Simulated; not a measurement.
# K2OsBr6, PBE: a self-consistent calculation at fixed positions

Program: an electronic-structure code (development build), plane waves with its own PAW datasets. The cell is strained, with displaced atoms. It was generated, and needn't be a real material.

## Input

Lengths are in Å, energies in eV and positions fractional. Keys for the starting density, mixing and convergence are left out.

```yaml
crystal:
  lattice:
    - [0.186936, 4.99058, 5.069955]
    - [5.098584, 0.097465, 5.159426]
    - [5.174726, 5.156194, 0.021323]
  atoms:
    - { symbol: K, position: [0.192877, 0.264151, 0.258327] }
    - { symbol: K, position: [0.777375, 0.734283, 0.727262] }
    - { symbol: Os, position: [0.005308, 0.028648, 0.99427] }
    - { symbol: Br, position: [0.735118, 0.247519, 0.280689] }
    - { symbol: Br, position: [0.260666, 0.793386, 0.208784] }
    - { symbol: Br, position: [0.303716, 0.70602, 0.728416] }
    - { symbol: Br, position: [0.738123, 0.249581, 0.787534] }
    - { symbol: Br, position: [0.181282, 0.236439, 0.764745] }
    - { symbol: Br, position: [0.74616, 0.772627, 0.221543] }
kpoints:
  mp_grid: { grid: [3, 3, 3], shift: [0.5, 0.0, 0.5] }
magnetization:
  spin_polarized: false
scf:
  occupations: { method: fermi_dirac }
  lower_state_search: "off"
hamiltonian:
  pseudopotentials: { kind: paw }
  xc: pbe
basis:
  ecutwfc: 420
```

## Result

- Free energy: -31163.2855 eV per cell, -3462.5873 eV per atom (its zero depends on the PAW datasets)
- Energy extrapolated to zero smearing: -31163.1373 eV per cell
- Valence electrons: 76
- k-points at the start of the run: 14
- Spin: not polarised

Electrons near each atom are the smooth valence density's integral over a sphere (radii in Å: K 1.40, Os 1.40, Br 1.40). The spheres may overlap, only waves up to 11 Å⁻¹ are summed, and the values aren't ionic charges.

| Atom | Electrons |
|---|---|
| K 1 | 7.81 |
| K 2 | 7.81 |
| Os 3 | 15.34 |
| Br 4 | 6.07 |
| Br 5 | 6.22 |
| Br 6 | 6.01 |
| Br 7 | 6.22 |
| Br 8 | 6.89 |
| Br 9 | 6.09 |

Long-wave Fourier components of the smooth valence density, as its integral over the cell times exp(-iG·r), in electrons:

| h k l | d, Å | Re | Im |
|---|---|---|---|
| 1 1 1 | 5.956 | 13.8 | -1.89 |
| 0 0 1 | 5.924 | 14.5 | 0.49 |
| 0 1 0 | 5.803 | 13.2 | -2.67 |
| 1 0 0 | 5.668 | 16.2 | 0.79 |
| 1 1 0 | 5.103 | 9.62 | -7.09 |
| 0 1 1 | 5.037 | 9.50 | -4.81 |
| 1 0 1 | 5.019 | 9.00 | -0.85 |
| 1 1 2 | 3.652 | 14.5 | 3.89 |
| 1 2 1 | 3.626 | 14.2 | -6.54 |
| 0 1 -1 | 3.604 | 15.0 | 0.12 |
| 2 1 1 | 3.553 | 14.4 | -2.80 |
| 1 0 -1 | 3.545 | 14.3 | -0.92 |
| 1 -1 0 | 3.466 | 13.8 | 5.05 |
| 1 2 2 | 3.100 | 11.7 | -2.95 |

This state isn't known to be the ground state.
